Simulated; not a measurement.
# Cr2Ce2S4O2, a composed functional: a self-consistent calculation at fixed positions

Program: an electronic-structure code (development build), plane waves with its own PAW datasets. The cell is strained, with displaced atoms. It was generated, and needn't be a real material.

## Input

Lengths are in Å, energies in eV and positions fractional. Keys for the starting density, mixing and convergence are left out.

```yaml
crystal:
  lattice:
    - [-0.032299, -0.024075, 3.748455]
    - [-0.043463, -8.193929, 0.051609]
    - [5.959546, 0.026741, 1.823996]
  atoms:
    - { symbol: Cr, position: [0.492922, 0.507591, 0.999164] }
    - { symbol: Cr, position: [0.028674, 0.018639, 0.994839] }
    - { symbol: Ce, position: [0.279418, 0.784164, 0.469196] }
    - { symbol: Ce, position: [0.760373, 0.22166, 0.508785] }
    - { symbol: S, position: [0.507287, 0.808088, 0.919313] }
    - { symbol: S, position: [0.473098, 0.187901, 0.076492] }
    - { symbol: O, position: [0.800465, 0.927379, 0.330095] }
    - { symbol: O, position: [0.241674, 0.064448, 0.669188] }
    - { symbol: S, position: [0.874642, 0.513563, 0.294678] }
    - { symbol: S, position: [0.154965, 0.480801, 0.751002] }
kpoints:
  mp_grid: { grid: [5, 3, 3], shift: [0.5, 0.0, 0.5] }
magnetization:
  spin_polarized: false
scf:
  occupations: { method: fermi_dirac }
  lower_state_search: "off"
hamiltonian:
  pseudopotentials: { kind: paw }
  xc: { exchange: rpbe, correlation: none }
basis:
  ecutwfc: 420
```

## Result

- Free energy: -24388.9017 eV per cell, -2438.8902 eV per atom (its zero depends on the PAW datasets)
- Energy extrapolated to zero smearing: -24388.5021 eV per cell
- Valence electrons: 88
- k-points at the start of the run: 23
- Spin: not polarised

Electrons near each atom are the smooth valence density's integral over a sphere (radii in Å: Cr 1.40, Ce 1.40, S 1.32, O 0.95). The spheres may overlap, only waves up to 11 Å⁻¹ are summed, and the values aren't ionic charges.

| Atom | Electrons |
|---|---|
| Cr 1 | 13.19 |
| Cr 2 | 13.40 |
| Ce 3 | 9.24 |
| Ce 4 | 9.25 |
| S 5 | 5.36 |
| S 6 | 5.42 |
| O 7 | 5.66 |
| O 8 | 5.66 |
| S 9 | 5.41 |
| S 10 | 5.42 |

Long-wave Fourier components of the smooth valence density, as its integral over the cell times exp(-iG·r), in electrons:

| h k l | d, Å | Re | Im |
|---|---|---|---|
| 0 1 0 | 8.193 | 7.68 | -0.82 |
| 0 0 1 | 5.975 | 8.80 | -0.49 |
| 0 1 -1 | 4.854 | -6.76 | -0.83 |
| 0 1 1 | 4.801 | -0.91 | -0.86 |
| 0 2 0 | 4.096 | 17.8 | -2.65 |
| 1 0 0 | 3.594 | -1.52 | -3.30 |
| 1 0 1 | 3.559 | 4.97 | -4.62 |
| 0 2 -1 | 3.397 | 18.1 | -5.10 |
| 0 2 1 | 3.360 | 25.1 | -2.40 |
| 1 1 0 | 3.310 | 19.8 | -4.05 |
| 1 1 1 | 3.274 | 14.6 | -1.95 |
| 1 -1 0 | 3.272 | 9.71 | 0.86 |
| 1 -1 1 | 3.254 | 25.0 | 0.56 |
| 0 0 2 | 2.987 | 20.6 | 3.46 |

This state isn't known to be the ground state.
